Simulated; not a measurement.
# LiBa2CoO6, PBE +U: a self-consistent calculation at fixed positions

Program: an electronic-structure code (development build), plane waves with its own PAW datasets. The cell is a known structure type with other elements put in, then strained and with its atoms displaced. It was generated, and needn't be a real material.

## Input

Lengths are in Å, energies in eV and positions fractional. Keys for the starting density, mixing and convergence are left out.

```yaml
crystal:
  lattice:
    - [0.002873, 4.037946, 4.016264]
    - [4.028194, -0.002793, 4.02193]
    - [4.018938, 4.034355, 0.006464]
  atoms:
    - { symbol: Li, position: [0.511269, 0.497853, 0.500243] }
    - { symbol: Ba, position: [0.245592, 0.249392, 0.246949] }
    - { symbol: Ba, position: [0.753382, 0.752798, 0.741781] }
    - { symbol: Co, position: [0.999242, 0.000147, 0.999911] }
    - { symbol: O, position: [0.766652, 0.230732, 0.23495] }
    - { symbol: O, position: [0.229798, 0.765472, 0.23734] }
    - { symbol: O, position: [0.243134, 0.766491, 0.756698] }
    - { symbol: O, position: [0.770754, 0.231692, 0.767702] }
    - { symbol: O, position: [0.233759, 0.242927, 0.765055] }
    - { symbol: O, position: [0.769536, 0.773811, 0.229443] }
  symmetry: { detect: false, time_reversal: true }
kpoints:
  mp_grid: { grid: [4, 4, 4], shift: [0.0, 0.5, 0.5] }
magnetization:
  spin_polarized: true
scf:
  occupations: { method: cold, width: 0.0768 }
  lower_state_search: "off"
hamiltonian:
  pseudopotentials: { kind: paw }
  xc: pbe
  hubbard:
    projectors: all-electron-ortho-atomic
    sites: [{ species: Co, l: d, u_eff: 5.24 }]
basis:
  ecutwfc: 420
```

## Result

- Free energy: -20631.9154 eV per cell, -2063.1915 eV per atom (its zero depends on the PAW datasets)
- Energy extrapolated to zero smearing: -20631.9147 eV per cell
- Valence electrons: 76
- k-points at the start of the run: 32
- Spin: collinear
- Total spin moment of the cell: about 4.0 μB

Electrons near each atom are the smooth valence density's integral over a sphere (radii in Å: Li 1.40, Ba 1.40, Co 1.39, O 0.95). The spheres may overlap, only waves up to 11 Å⁻¹ are summed, and the values aren't ionic charges. The spin moments are the program's own, from other spheres that don't overlap.

| Atom | Electrons | Spin moment, μB |
|---|---|---|
| Li 1 | 3.08 | -0.01 |
| Ba 2 | 7.38 | 0.02 |
| Ba 3 | 7.37 | 0.02 |
| Co 4 | 18.00 | 1.62 |
| O 5 | 5.54 | 0.30 |
| O 6 | 5.53 | 0.33 |
| O 7 | 5.52 | 0.32 |
| O 8 | 5.55 | 0.31 |
| O 9 | 5.52 | 0.35 |
| O 10 | 5.56 | 0.29 |

Eigenvalues of the Hubbard occupation matrices (spin up; spin down):

- Co 4 3d: 0.68 0.69 1.00 1.00 1.00; 0.30 0.31 0.54 0.55 0.99

Long-wave Fourier components of the smooth valence density, as its integral over the cell times exp(-iG·r), in electrons:

| h k l | d, Å | Re | Im |
|---|---|---|---|
| 0 1 0 | 4.655 | 15.7 | -0.08 |
| 1 1 1 | 4.650 | 15.4 | 0.14 |
| 1 0 0 | 4.646 | 15.9 | 0.18 |
| 0 0 1 | 4.640 | 15.0 | 0.04 |
| 1 0 1 | 4.037 | 15.9 | -0.29 |
| 0 1 1 | 4.022 | 15.8 | -1.07 |
| 1 1 0 | 4.016 | 15.9 | 0.46 |
| 1 -1 0 | 2.852 | 11.7 | 0.77 |
| 2 1 1 | 2.848 | 11.7 | 0.43 |
| 1 1 2 | 2.847 | 11.7 | 0.07 |
| 0 1 -1 | 2.847 | 11.8 | -0.02 |
| 1 2 1 | 2.846 | 11.8 | 0.84 |
| 1 0 -1 | 2.838 | 11.6 | 0.57 |
| 1 -1 1 | 2.434 | 8.45 | 0.29 |

This state isn't known to be the ground state.
